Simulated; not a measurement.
# NdSi2, r2SCAN: a self-consistent calculation at fixed positions

Program: an electronic-structure code (development build), plane waves with its own PAW datasets. The cell is a known structure type with other elements put in, then strained and with its atoms displaced. It was generated, and needn't be a real material.

## Input

Lengths are in Å, energies in eV and positions fractional. Keys for the starting density, mixing and convergence are left out.

```yaml
crystal:
  lattice:
    - [4.080751, -0.015242, -0.087216]
    - [-2.053576, 3.417218, 0.131369]
    - [-0.089562, 0.104064, 4.3283]
  atoms:
    - { symbol: Nd, position: [0.999148, 0.003769, 0.997446] }
    - { symbol: Si, position: [0.674497, 0.340569, 0.491044] }
    - { symbol: Si, position: [0.326439, 0.645608, 0.496209] }
kpoints:
  mp_grid: { grid: [5, 5, 4], shift: [0.0, 0.5, 0.5] }
magnetization:
  spin_polarized: false
scf:
  occupations: { method: gaussian, width: 0.0104 }
  lower_state_search: standard
hamiltonian:
  pseudopotentials: { kind: paw }
  xc: r2scan
basis:
  ecutwfc: 500
```

## Result

- Free energy: -8622.3800 eV per cell, -2874.1267 eV per atom (its zero depends on the PAW datasets)
- Energy extrapolated to zero smearing: -8622.3790 eV per cell
- Valence electrons: 22
- k-points at the start of the run: 50
- Spin: not polarised

Electrons near each atom are the smooth valence density's integral over a sphere (radii in Å: Nd 1.40, Si 1.40). The spheres may overlap, only waves up to 11 Å⁻¹ are summed, and the values aren't ionic charges.

| Atom | Electrons |
|---|---|
| Nd 1 | 11.57 |
| Si 2 | 3.67 |
| Si 3 | 3.68 |

Long-wave Fourier components of the smooth valence density, as its integral over the cell times exp(-iG·r), in electrons:

| h k l | d, Å | Re | Im |
|---|---|---|---|
| 0 0 1 | 4.321 | 4.98 | -0.03 |
| 1 -1 0 | 3.509 | 6.33 | 0.30 |
| 1 0 0 | 3.490 | 6.31 | 0.05 |
| 0 1 0 | 3.406 | 5.80 | -0.26 |
| 1 -1 -1 | 2.810 | 6.83 | 0.01 |
| 0 1 1 | 2.742 | 6.69 | 0.03 |
| 1 0 -1 | 2.729 | 6.38 | -0.09 |
| 1 0 1 | 2.701 | 6.32 | 0.15 |
| 1 -1 1 | 2.645 | 6.00 | 0.24 |
| 0 1 -1 | 2.613 | 6.08 | -0.21 |
| 0 0 2 | 2.161 | 3.98 | 0.14 |
| 2 -1 0 | 2.039 | 3.43 | 0.11 |
| 1 -2 0 | 1.989 | 3.09 | 0.17 |
| 1 1 0 | 1.979 | 3.03 | -0.06 |

This state isn't known to be the ground state.
